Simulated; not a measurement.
# SnLuPd2, PBE with spin-orbit coupling: a self-consistent calculation at fixed positions

Program: an electronic-structure code (development build), plane waves with its own PAW datasets. The cell is strained, with displaced atoms. It was generated, and needn't be a real material.

## Input

Lengths are in Å, energies in eV and positions fractional. Keys for the starting density, mixing and convergence are left out.

```yaml
crystal:
  lattice:
    - [-0.009266, 3.385094, 3.360429]
    - [3.312731, 0.001444, 3.349719]
    - [3.248566, 3.310219, 0.065608]
  atoms:
    - { symbol: Sn, position: [0.496525, 0.507454, 0.526573] }
    - { symbol: Lu, position: [0.994036, 0.005473, 0.023832] }
    - { symbol: Pd, position: [0.265944, 0.250619, 0.257093], spin: 1, spin_axis: [0.70036, 0.71365, 0.01414] }
    - { symbol: Pd, position: [0.72, 0.811441, 0.688009], spin: 1, spin_axis: [0.70036, 0.71365, 0.01414] }
kpoints:
  mp_grid: { grid: [5, 5, 5], shift: [0.0, 0.5, 0.0] }
magnetization:
  noncollinear: true
  spin_orbit: true
scf:
  occupations: { method: cold, width: 0.0676 }
hamiltonian:
  pseudopotentials: { kind: paw_fr }
  xc: pbe
basis:
  ecutwfc: 420
```

## Result

- Free energy: -34728.6935 eV per cell, -8682.1734 eV per atom (its zero depends on the PAW datasets)
- Energy extrapolated to zero smearing: -34728.6934 eV per cell
- Valence electrons: 75
- k-points at the start of the run: 125
- Spin: spinor wavefunctions, with every site's spin moment under 0.01 μB

Electrons near each atom are the smooth valence density's integral over a sphere (radii in Å: Sn 1.40, Lu 1.40, Pd 1.40). The spheres may overlap, only waves up to 11 Å⁻¹ are summed, and the values aren't ionic charges.

| Atom | Electrons |
|---|---|
| Sn 1 | 12.39 |
| Lu 2 | 23.08 |
| Pd 3 | 17.41 |
| Pd 4 | 17.48 |

Long-wave Fourier components of the smooth valence density, as its integral over the cell times exp(-iG·r), in electrons:

| h k l | d, Å | Re | Im |
|---|---|---|---|
| 1 0 0 | 3.866 | 5.69 | 0.33 |
| 1 1 1 | 3.853 | 14.3 | -0.87 |
| 0 1 0 | 3.851 | 14.8 | -1.22 |
| 0 0 1 | 3.752 | 3.75 | -2.30 |
| 1 0 1 | 3.346 | 3.87 | -8.46 |
| 1 1 0 | 3.321 | 2.18 | 3.63 |
| 0 1 1 | 3.284 | 1.38 | -4.64 |
| 2 1 1 | 2.385 | 38.7 | -1.51 |
| 1 -1 0 | 2.370 | 38.0 | 5.65 |
| 1 2 1 | 2.355 | 38.6 | -7.30 |
| 0 1 -1 | 2.330 | 36.1 | -3.60 |
| 1 1 2 | 2.318 | 35.9 | -3.13 |
| 1 0 -1 | 2.316 | 38.0 | 1.51 |
| 2 0 1 | 2.035 | 14.6 | 1.60 |

This state isn't known to be the ground state.
